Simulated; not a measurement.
# Sb6Fe2O4, a composed functional: a self-consistent calculation at fixed positions

Program: an electronic-structure code (development build), plane waves with its own PAW datasets. The cell is a known structure type with other elements put in, then strained and with its atoms displaced. It was generated, and needn't be a real material.

## Input

Lengths are in Å, energies in eV and positions fractional. Keys for the starting density, mixing and convergence are left out.

```yaml
crystal:
  lattice:
    - [0.108045, 5.360192, 0.117857]
    - [6.499189, -2.550358, 0.110526]
    - [1.301426, -0.098078, -6.160496]
  atoms:
    - { symbol: Sb, position: [0.148139, 0.961452, 0.762149] }
    - { symbol: Sb, position: [0.811794, 0.003228, 0.218469] }
    - { symbol: Fe, position: [0.525346, 0.524325, 0.971221] }
    - { symbol: Fe, position: [0.978999, 0.468616, 0.507571] }
    - { symbol: Sb, position: [0.737927, 0.366191, 0.794078] }
    - { symbol: Sb, position: [0.342842, 0.593655, 0.689554] }
    - { symbol: Sb, position: [0.246179, 0.62168, 0.155791] }
    - { symbol: Sb, position: [0.650504, 0.372142, 0.31481] }
    - { symbol: O, position: [0.213002, 0.172982, 0.022935] }
    - { symbol: O, position: [0.949329, 0.763372, 0.446587] }
    - { symbol: O, position: [0.853347, 0.825374, 0.977785] }
    - { symbol: O, position: [0.03179, 0.186362, 0.547005] }
kpoints:
  mp_grid: { grid: [4, 3, 3], shift: [0.5, 0.0, 0.0] }
magnetization:
  spin_polarized: false
scf:
  occupations: { method: gaussian, width: 0.1456 }
  lower_state_search: "off"
hamiltonian:
  pseudopotentials: { kind: paw }
  xc: { exchange: rpbe, correlation: lyp }
basis:
  ecutwfc: 420
```

## Result

- Free energy: -50173.2586 eV per cell, -4181.1049 eV per atom (its zero depends on the PAW datasets)
- Energy extrapolated to zero smearing: -50173.2208 eV per cell
- Valence electrons: 146
- k-points at the start of the run: 18
- Spin: not polarised

Electrons near each atom are the smooth valence density's integral over a sphere (radii in Å: Sb 1.40, Fe 1.40, O 0.95). The spheres may overlap, only waves up to 11 Å⁻¹ are summed, and the values aren't ionic charges.

| Atom | Electrons |
|---|---|
| Sb 1 | 13.10 |
| Sb 2 | 12.84 |
| Fe 3 | 16.83 |
| Fe 4 | 17.20 |
| Sb 5 | 13.56 |
| Sb 6 | 13.66 |
| Sb 7 | 13.28 |
| Sb 8 | 13.48 |
| O 9 | 5.50 |
| O 10 | 5.53 |
| O 11 | 5.69 |
| O 12 | 5.58 |

Long-wave Fourier components of the smooth valence density, as its integral over the cell times exp(-iG·r), in electrons:

| h k l | d, Å | Re | Im |
|---|---|---|---|
| 0 1 0 | 6.441 | -33.7 | -0.22 |
| 0 0 1 | 6.188 | 4.55 | 5.12 |
| 1 0 0 | 5.029 | 12.4 | 4.84 |
| 0 1 1 | 4.935 | 5.70 | 2.77 |
| 1 -1 0 | 4.863 | 5.63 | -1.88 |
| 0 1 -1 | 4.104 | 5.36 | 12.0 |
| 1 -1 -1 | 4.037 | 16.1 | -2.25 |
| 1 0 1 | 3.967 | -11.0 | -3.02 |
| 1 0 -1 | 3.841 | -38.9 | -3.09 |
| 1 -1 1 | 3.640 | 36.0 | 3.77 |
| 1 1 0 | 3.430 | 38.8 | -0.36 |
| 1 -2 0 | 3.275 | 34.3 | -7.74 |
| 0 2 0 | 3.221 | 29.4 | 2.94 |
| 1 1 1 | 3.164 | 40.3 | 11.4 |

This state isn't known to be the ground state.
